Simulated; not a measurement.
# O6Ba2MoMn, PBE: a self-consistent calculation at fixed positions

Program: an electronic-structure code (development build), plane waves with its own PAW datasets. The cell matches entry 7222334 of the Crystallography Open Database, at 1.000 times its volume per atom.

## Input

Lengths are in Å, energies in eV and positions fractional. Keys for the starting density, mixing and convergence are left out.

```yaml
crystal:
  lattice:
    - [0.0, 4.091253, 4.091253]
    - [4.091253, 0.0, 4.091253]
    - [4.091253, 4.091253, 0.0]
  atoms:
    - { symbol: O, position: [0.736, 0.264, 0.264] }
    - { symbol: O, position: [0.264, 0.736, 0.264] }
    - { symbol: O, position: [0.264, 0.736, 0.736] }
    - { symbol: O, position: [0.736, 0.264, 0.736] }
    - { symbol: O, position: [0.264, 0.264, 0.736] }
    - { symbol: O, position: [0.736, 0.736, 0.264] }
    - { symbol: Ba, position: [0.25, 0.25, 0.25] }
    - { symbol: Ba, position: [0.75, 0.75, 0.75] }
    - { symbol: Mo, position: [0.5, 0.5, 0.5] }
    - { symbol: Mn, position: [0.0, 0.0, 0.0] }
kpoints:
  mp_grid: { grid: [4, 4, 4], shift: [0.0, 0.0, 0.0] }
magnetization:
  spin_polarized: false
scf:
  occupations: { method: fermi_dirac }
  lower_state_search: "off"
hamiltonian:
  pseudopotentials: { kind: paw }
  xc: pbe
basis:
  ecutwfc: 420
```

## Result

- Free energy: -24165.7892 eV per cell, -2416.5789 eV per atom (its zero depends on the PAW datasets)
- Energy extrapolated to zero smearing: -24165.6911 eV per cell
- Valence electrons: 85
- k-points at the start of the run: 8
- Spin: not polarised

Electrons near each atom are the smooth valence density's integral over a sphere (radii in Å: O 0.95, Ba 1.40, Mo 1.40, Mn 1.40). The spheres may overlap, only waves up to 11 Å⁻¹ are summed, and the values aren't ionic charges.

| Atom | Electrons |
|---|---|
| O 1 | 5.69 |
| O 2 | 5.69 |
| O 3 | 5.69 |
| O 4 | 5.69 |
| O 5 | 5.69 |
| O 6 | 5.69 |
| Ba 7 | 7.39 |
| Ba 8 | 7.39 |
| Mo 9 | 13.70 |
| Mn 10 | 14.33 |

Long-wave Fourier components of the smooth valence density, as its integral over the cell times exp(-iG·r), in electrons:

| h k l | d, Å | Re | Im |
|---|---|---|---|
| 0 0 1 | 4.724 | -0.74 | 0.00 |
| 0 1 0 | 4.724 | -0.74 | 0.00 |
| 1 0 0 | 4.724 | -0.74 | 0.00 |
| 1 1 1 | 4.724 | -0.74 | 0.00 |
| 0 1 1 | 4.091 | 21.4 | 0.00 |
| 1 0 1 | 4.091 | 21.4 | 0.00 |
| 1 1 0 | 4.091 | 21.4 | 0.00 |
| 0 1 -1 | 2.893 | 15.2 | 0.00 |
| 1 0 -1 | 2.893 | 15.2 | 0.00 |
| 1 1 2 | 2.893 | 15.2 | 0.00 |
| 1 2 1 | 2.893 | 15.2 | 0.00 |
| 1 -1 0 | 2.893 | 15.2 | 0.00 |
| 2 1 1 | 2.893 | 15.2 | 0.00 |
| 0 1 2 | 2.467 | 3.73 | 0.00 |

This state isn't known to be the ground state.
